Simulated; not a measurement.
# RbNb4Br3, PBE: a self-consistent calculation at fixed positions

Program: an electronic-structure code (development build), plane waves with its own PAW datasets. The cell is a known structure type with other elements put in, at an estimated volume. It was generated, and needn't be a real material.

## Input

Lengths are in Å, energies in eV and positions fractional. Keys for the starting density, mixing and convergence are left out.

```yaml
crystal:
  lattice:
    - [4.45712, 0.0, 0.0]
    - [0.0, 4.45712, 0.0]
    - [0.0, 0.0, 11.064266]
  atoms:
    - { symbol: Rb, position: [0.0, 0.0, 0.5] }
    - { symbol: Nb, position: [0.0, 0.5, 0.15912] }
    - { symbol: Nb, position: [0.5, 0.0, 0.15912] }
    - { symbol: Nb, position: [0.0, 0.5, 0.84088] }
    - { symbol: Nb, position: [0.5, 0.0, 0.84088] }
    - { symbol: Br, position: [0.5, 0.5, 0.29233] }
    - { symbol: Br, position: [0.5, 0.5, 0.70767] }
    - { symbol: Br, position: [0.0, 0.0, 0.0] }
kpoints:
  mp_grid: { grid: [4, 4, 2], shift: [0.5, 0.5, 0.5] }
magnetization:
  spin_polarized: false
scf:
  occupations: { method: fermi_dirac }
  lower_state_search: "off"
hamiltonian:
  pseudopotentials: { kind: paw }
  xc: pbe
basis:
  ecutwfc: 420
```

## Result

- Free energy: -29821.6942 eV per cell, -3727.7118 eV per atom (its zero depends on the PAW datasets)
- Energy extrapolated to zero smearing: -29821.5818 eV per cell
- Valence electrons: 82
- k-points at the start of the run: 3
- Spin: not polarised

Electrons near each atom are the smooth valence density's integral over a sphere (radii in Å: Rb 1.40, Nb 1.40, Br 1.40). The spheres may overlap, only waves up to 11 Å⁻¹ are summed, and the values aren't ionic charges.

| Atom | Electrons |
|---|---|
| Rb 1 | 7.44 |
| Nb 2 | 11.22 |
| Nb 3 | 11.22 |
| Nb 4 | 11.22 |
| Nb 5 | 11.22 |
| Br 6 | 6.27 |
| Br 7 | 6.27 |
| Br 8 | 6.24 |

Long-wave Fourier components of the smooth valence density, as its integral over the cell times exp(-iG·r), in electrons:

| h k l | d, Å | Re | Im |
|---|---|---|---|
| 0 0 1 | 11.064 | 21.5 | 0.00 |
| 0 0 2 | 5.532 | -14.7 | 0.00 |
| 0 1 0 | 4.457 | 1.41 | 0.00 |
| 1 0 0 | 4.457 | 1.41 | 0.00 |
| 0 1 1 | 4.134 | 0.76 | 0.00 |
| 0 1 -1 | 4.134 | 0.76 | 0.00 |
| 1 0 1 | 4.134 | 0.76 | 0.00 |
| 1 0 -1 | 4.134 | 0.76 | 0.00 |
| 0 0 3 | 3.688 | -28.5 | 0.00 |
| 0 1 2 | 3.471 | 14.1 | 0.00 |
| 0 1 -2 | 3.471 | 14.1 | 0.00 |
| 1 0 2 | 3.471 | 14.1 | 0.00 |
| 1 0 -2 | 3.471 | 14.1 | 0.00 |
| 1 1 0 | 3.152 | -14.7 | 0.00 |

This state isn't known to be the ground state.
